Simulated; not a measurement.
# Mn2Pd2, PBE with spin-orbit coupling: a self-consistent calculation at fixed positions

Program: an electronic-structure code (development build), plane waves with its own PAW datasets. The cell is a known structure type with other elements put in, then strained and with its atoms displaced. It was generated, and needn't be a real material.

## Input

Lengths are in Å, energies in eV and positions fractional. Keys for the starting density, mixing and convergence are left out.

```yaml
crystal:
  lattice:
    - [3.897958, -0.08409, -0.002362]
    - [-0.08409, 3.907667, -0.063919]
    - [-0.002275, -0.061548, 3.601882]
  atoms:
    - { symbol: Mn, position: [0.535966, 0.503637, 0.999255] }
    - { symbol: Pd, position: [0.998192, 0.521327, 0.467916] }
    - { symbol: Pd, position: [0.497052, 0.01739, 0.515725] }
    - { symbol: Mn, position: [0.018868, 0.964189, 0.990502] }
kpoints:
  mp_grid: { grid: [5, 5, 5], shift: [0.5, 0.5, 0.5] }
magnetization:
  noncollinear: true
  spin_orbit: true
scf:
  occupations: { method: fermi_dirac }
hamiltonian:
  pseudopotentials: { kind: paw_fr }
  xc: pbe
basis:
  ecutwfc: 420
```

## Result

- Free energy: -21746.3301 eV per cell, -5436.5825 eV per atom (its zero depends on the PAW datasets)
- Energy extrapolated to zero smearing: -21746.1817 eV per cell
- Valence electrons: 66
- k-points at the start of the run: 63
- Spin: spinor wavefunctions, with every site's spin moment under 0.01 μB

Electrons near each atom are the smooth valence density's integral over a sphere (radii in Å: Mn 1.40, Pd 1.40). The spheres may overlap, only waves up to 11 Å⁻¹ are summed, and the values aren't ionic charges.

| Atom | Electrons |
|---|---|
| Mn 1 | 14.60 |
| Pd 2 | 17.53 |
| Pd 3 | 17.50 |
| Mn 4 | 14.63 |

Long-wave Fourier components of the smooth valence density, as its integral over the cell times exp(-iG·r), in electrons:

| h k l | d, Å | Re | Im |
|---|---|---|---|
| 0 1 0 | 3.903 | -0.25 | 3.29 |
| 1 0 0 | 3.895 | 0.21 | 1.17 |
| 0 0 1 | 3.600 | -3.04 | -0.60 |
| 1 -1 0 | 2.819 | -2.69 | -8.41 |
| 1 1 0 | 2.700 | -2.09 | 0.91 |
| 0 1 -1 | 2.692 | -0.72 | -1.50 |
| 1 0 -1 | 2.647 | 0.22 | 3.70 |
| 1 0 1 | 2.641 | 0.42 | -1.49 |
| 0 1 1 | 2.603 | -0.19 | 5.66 |
| 1 -1 1 | 2.244 | 32.9 | -0.79 |
| 1 -1 -1 | 2.196 | 32.0 | -3.46 |
| 1 1 -1 | 2.186 | 32.2 | -4.24 |
| 1 1 1 | 2.135 | 31.5 | -1.49 |
| 0 2 0 | 1.952 | 27.5 | -0.57 |

A later search on this cell and these settings reached a state 554 meV per atom lower, so the state above isn't the ground state.
